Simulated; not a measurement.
# Mo2Lu4, PBE: a self-consistent calculation at fixed positions

Program: an electronic-structure code (development build), plane waves with its own PAW datasets. The cell is a known structure type with other elements put in, at an estimated volume. It was generated, and needn't be a real material.

## Input

Lengths are in Å, energies in eV and positions fractional. Keys for the starting density, mixing and convergence are left out.

```yaml
crystal:
  lattice:
    - [0.0, 2.742397, 4.685519]
    - [0.0, -2.742397, 4.685519]
    - [4.832726, 2.742397, 0.0]
  atoms:
    - { symbol: Mo, position: [0.0, 0.0, 0.0] }
    - { symbol: Mo, position: [0.25, 0.25, 0.5] }
    - { symbol: Lu, position: [0.667, 0.333, 0.666] }
    - { symbol: Lu, position: [0.333, 0.667, 0.334] }
    - { symbol: Lu, position: [0.583, 0.917, 0.834] }
    - { symbol: Lu, position: [0.917, 0.583, 0.166] }
kpoints:
  mp_grid: { grid: [4, 4, 4], shift: [0.5, 0.5, 0.0] }
magnetization:
  spin_polarized: false
scf:
  occupations: { method: fermi_dirac }
  lower_state_search: "off"
hamiltonian:
  pseudopotentials: { kind: paw }
  xc: pbe
basis:
  ecutwfc: 420
```

## Result

- Free energy: -68838.2742 eV per cell, -11473.0457 eV per atom (its zero depends on the PAW datasets)
- Energy extrapolated to zero smearing: -68838.1508 eV per cell
- Valence electrons: 128
- k-points at the start of the run: 15
- Spin: not polarised

Electrons near each atom are the smooth valence density's integral over a sphere (radii in Å: Mo 1.40, Lu 1.40). The spheres may overlap, only waves up to 11 Å⁻¹ are summed, and the values aren't ionic charges.

| Atom | Electrons |
|---|---|
| Mo 1 | 12.62 |
| Mo 2 | 12.62 |
| Lu 3 | 23.23 |
| Lu 4 | 23.23 |
| Lu 5 | 23.23 |
| Lu 6 | 23.23 |

Long-wave Fourier components of the smooth valence density, as its integral over the cell times exp(-iG·r), in electrons:

| h k l | d, Å | Re | Im |
|---|---|---|---|
| 0 1 0 | 4.251 | -9.93 | 9.93 |
| 0 1 -1 | 4.251 | -9.93 | -9.93 |
| 1 0 0 | 4.251 | -9.93 | 9.93 |
| 1 0 1 | 4.251 | -9.93 | -9.93 |
| 1 1 1 | 3.364 | -19.6 | 0.00 |
| 1 1 -1 | 3.364 | -19.6 | 0.00 |
| 0 1 1 | 2.663 | 38.6 | 38.6 |
| 0 1 -2 | 2.663 | 38.6 | -38.6 |
| 1 0 2 | 2.663 | 38.6 | -38.6 |
| 1 0 -1 | 2.663 | 38.6 | 38.6 |
| 1 2 0 | 2.613 | -9.15 | -9.15 |
| 1 2 -1 | 2.613 | -9.15 | 9.15 |
| 2 1 0 | 2.613 | -9.15 | -9.15 |
| 2 1 1 | 2.613 | -9.15 | 9.15 |

This state isn't known to be the ground state.
